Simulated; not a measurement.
# ZrF, r2SCAN: a self-consistent calculation at fixed positions

Program: an electronic-structure code (development build), plane waves with its own PAW datasets. The cell is a known structure type with other elements put in, at an estimated volume. It was generated, and needn't be a real material.

## Input

Lengths are in Å, energies in eV and positions fractional. Keys for the starting density, mixing and convergence are left out.

```yaml
crystal:
  lattice:
    - [0.0, 2.466754, 2.466754]
    - [2.466754, 0.0, 2.466754]
    - [2.466754, 2.466754, 0.0]
  atoms:
    - { symbol: Zr, position: [0.0, 0.0, 0.0] }
    - { symbol: F, position: [0.5, 0.5, 0.5] }
kpoints:
  mp_grid: { grid: [6, 6, 6], shift: [0.0, 0.0, 0.0] }
magnetization:
  spin_polarized: false
scf:
  occupations: { method: fermi_dirac, width: 0.0321 }
  lower_state_search: "off"
hamiltonian:
  pseudopotentials: { kind: paw }
  xc: r2scan
basis:
  ecutwfc: 500
```

## Result

- Free energy: -5004.7886 eV per cell, -2502.3943 eV per atom (its zero depends on the PAW datasets)
- Energy extrapolated to zero smearing: -5004.7847 eV per cell
- Valence electrons: 19
- k-points at the start of the run: 16
- Spin: not polarised

Electrons near each atom are the smooth valence density's integral over a sphere (radii in Å: Zr 1.40, F 0.96). The spheres may overlap, only waves up to 11 Å⁻¹ are summed, and the values aren't ionic charges.

| Atom | Electrons |
|---|---|
| Zr 1 | 9.92 |
| F 2 | 6.76 |

Long-wave Fourier components of the smooth valence density, as its integral over the cell times exp(-iG·r), in electrons:

| h k l | d, Å | Re | Im |
|---|---|---|---|
| 0 0 1 | 2.848 | 0.30 | 0.00 |
| 0 1 0 | 2.848 | 0.30 | 0.00 |
| 1 0 0 | 2.848 | 0.30 | 0.00 |
| 1 1 1 | 2.848 | 0.30 | 0.00 |
| 0 1 1 | 2.467 | 9.25 | 0.00 |
| 1 0 1 | 2.467 | 9.25 | 0.00 |
| 1 1 0 | 2.467 | 9.25 | 0.00 |
| 0 1 -1 | 1.744 | 5.77 | 0.00 |
| 1 0 -1 | 1.744 | 5.77 | 0.00 |
| 1 1 2 | 1.744 | 5.77 | 0.00 |
| 1 2 1 | 1.744 | 5.77 | 0.00 |
| 1 -1 0 | 1.744 | 5.77 | 0.00 |
| 2 1 1 | 1.744 | 5.77 | 0.00 |
| 0 1 2 | 1.488 | -1.30 | 0.00 |

This state isn't known to be the ground state.
